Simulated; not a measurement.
# Sm2O4H4, PBE: a self-consistent calculation at fixed positions

Program: an electronic-structure code (development build), plane waves with its own PAW datasets. The cell is a known structure type with other elements put in, at an estimated volume. It was generated, and needn't be a real material.

## Input

Lengths are in Å, energies in eV and positions fractional. Keys for the starting density, mixing and convergence are left out.

```yaml
crystal:
  lattice:
    - [3.19408517, 0.0, 0.0]
    - [1.59704208, -6.79687088, 0.0]
    - [0.0, 0.0, -4.11921456]
  atoms:
    - { symbol: Sm, position: [0.6828, 0.6344, 0.75] }
    - { symbol: Sm, position: [0.3172, 0.3656, 0.25] }
    - { symbol: O, position: [0.2902, 0.4196, 0.75] }
    - { symbol: O, position: [0.7098, 0.5804, 0.25] }
    - { symbol: O, position: [0.082, 0.836, 0.75] }
    - { symbol: O, position: [0.918, 0.164, 0.25] }
    - { symbol: H, position: [0.0186, 0.9628, 0.6076] }
    - { symbol: H, position: [0.9814, 0.0372, 0.1076] }
    - { symbol: H, position: [0.9814, 0.0372, 0.3924] }
    - { symbol: H, position: [0.0186, 0.9628, 0.8924] }
kpoints:
  mp_grid: { grid: [6, 3, 5], shift: [0.0, 0.0, 0.5] }
magnetization:
  spin_polarized: true
scf:
  occupations: { method: fermi_dirac, width: 0.0192 }
hamiltonian:
  pseudopotentials: { kind: paw }
  xc: pbe
basis:
  ecutwfc: 420
```

## Result

- Free energy: -18818.5602 eV per cell, -1881.8560 eV per atom (its zero depends on the PAW datasets)
- Energy extrapolated to zero smearing: -18818.5545 eV per cell
- Valence electrons: 60
- k-points at the start of the run: 30
- Spin: collinear
- Total spin moment of the cell: about 10.9 μB

Electrons near each atom are the smooth valence density's integral over a sphere (radii in Å: Sm 1.40, O 0.95, H 0.66). The spheres may overlap, only waves up to 11 Å⁻¹ are summed, and the values aren't ionic charges. The spin moments are the program's own, from other spheres that don't overlap.

| Atom | Electrons | Spin moment, μB |
|---|---|---|
| Sm 1 | 14.66 | 4.94 |
| Sm 2 | 14.66 | 4.94 |
| O 3 | 5.88 | -0.10 |
| O 4 | 5.88 | -0.10 |
| O 5 | 6.06 | 0.00 |
| O 6 | 6.06 | 0.00 |
| H 7 | 1.01 | 0.01 |
| H 8 | 1.01 | 0.01 |
| H 9 | 1.01 | 0.01 |
| H 10 | 1.01 | 0.01 |

Long-wave Fourier components of the smooth valence density, as its integral over the cell times exp(-iG·r), in electrons:

| h k l | d, Å | Re | Im |
|---|---|---|---|
| 0 1 0 | 6.797 | -19.3 | 0.00 |
| 0 1 1 | 3.523 | -19.0 | 0.00 |
| 0 1 -1 | 3.523 | 19.0 | 0.00 |
| 0 2 0 | 3.398 | 0.62 | 0.00 |
| 1 0 0 | 3.109 | 0.41 | 0.00 |
| 1 1 0 | 3.109 | 0.41 | 0.00 |
| 0 2 1 | 2.621 | 0.45 | 0.00 |
| 0 2 -1 | 2.621 | -0.45 | 0.00 |
| 1 2 0 | 2.611 | 22.3 | 0.00 |
| 1 -1 0 | 2.611 | 22.3 | 0.00 |
| 1 0 1 | 2.482 | -1.45 | 0.00 |
| 1 0 -1 | 2.482 | 1.45 | 0.00 |
| 1 1 1 | 2.482 | 1.45 | 0.00 |
| 1 1 -1 | 2.482 | -1.45 | 0.00 |

This state isn't known to be the ground state. An open f shell has many self-consistent states, and a run often ends in a higher one.
